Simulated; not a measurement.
# Y4In4Au4, r2SCAN: a self-consistent calculation at fixed positions

Program: an electronic-structure code (development build), plane waves with its own PAW datasets. The cell is a known structure type with other elements put in, then strained and with its atoms displaced. It was generated, and needn't be a real material.

## Input

Lengths are in Å, energies in eV and positions fractional. Keys for the starting density, mixing and convergence are left out.

```yaml
crystal:
  lattice:
    - [2.237969, 3.82138, -0.02223]
    - [-4.427555, -0.02794, 0.064628]
    - [-0.23251, 0.04189, 15.628911]
  atoms:
    - { symbol: "Y", position: [0.075959, 0.023015, 0.004713] }
    - { symbol: "Y", position: [0.000599, 0.998525, 0.501925] }
    - { symbol: In, position: [0.69918, 0.317462, 0.11326] }
    - { symbol: In, position: [0.33501, 0.664723, 0.616196] }
    - { symbol: In, position: [0.686594, 0.399113, 0.382341] }
    - { symbol: In, position: [0.375578, 0.715297, 0.884485] }
    - { symbol: Au, position: [0.630007, 0.313165, 0.670141] }
    - { symbol: Au, position: [0.374702, 0.614668, 0.156652] }
    - { symbol: Au, position: [0.720865, 0.337656, 0.841211] }
    - { symbol: Au, position: [0.307268, 0.592089, 0.333592] }
    - { symbol: "Y", position: [0.001603, 0.982697, 0.254866] }
    - { symbol: "Y", position: [0.030872, 0.989738, 0.750263] }
kpoints:
  mp_grid: { grid: [5, 5, 2], shift: [0.5, 0.5, 0.5] }
magnetization:
  spin_polarized: false
scf:
  occupations: { method: fermi_dirac }
  lower_state_search: "off"
hamiltonian:
  pseudopotentials: { kind: paw }
  xc: r2scan
basis:
  ecutwfc: 500
```

## Result

- Free energy: -90544.9034 eV per cell, -7545.4086 eV per atom (its zero depends on the PAW datasets)
- Energy extrapolated to zero smearing: -90544.7623 eV per cell
- Valence electrons: 172
- k-points at the start of the run: 25
- Spin: not polarised

Electrons near each atom are the smooth valence density's integral over a sphere (radii in Å: Y 1.40, In 1.40, Au 1.40). The spheres may overlap, only waves up to 11 Å⁻¹ are summed, and the values aren't ionic charges.

| Atom | Electrons |
|---|---|
| Y 1 | 8.81 |
| Y 2 | 8.79 |
| In 3 | 11.82 |
| In 4 | 11.77 |
| In 5 | 11.94 |
| In 6 | 11.82 |
| Au 7 | 18.19 |
| Au 8 | 18.16 |
| Au 9 | 18.20 |
| Au 10 | 18.29 |
| Y 11 | 9.03 |
| Y 12 | 9.04 |

Long-wave Fourier components of the smooth valence density, as its integral over the cell times exp(-iG·r), in electrons:

| h k l | d, Å | Re | Im |
|---|---|---|---|
| 0 0 1 | 15.624 | 2.07 | 0.22 |
| 0 0 2 | 7.812 | -26.8 | 0.11 |
| 0 0 3 | 5.208 | 1.95 | -2.31 |
| 0 0 4 | 3.906 | -41.3 | -2.75 |
| 1 -1 0 | 3.848 | -10.4 | 1.40 |
| 1 0 0 | 3.807 | -18.7 | -0.70 |
| 0 1 0 | 3.805 | -26.2 | -4.70 |
| 1 -1 -1 | 3.756 | -28.0 | 13.9 |
| 0 1 1 | 3.721 | 18.5 | 9.25 |
| 1 -1 1 | 3.716 | 17.5 | -10.7 |
| 1 0 1 | 3.704 | -19.5 | 0.68 |
| 1 0 -1 | 3.694 | 16.3 | 3.42 |
| 0 1 -1 | 3.674 | -12.5 | -12.1 |
| 1 -1 -2 | 3.483 | 3.96 | 2.90 |

This state isn't known to be the ground state.
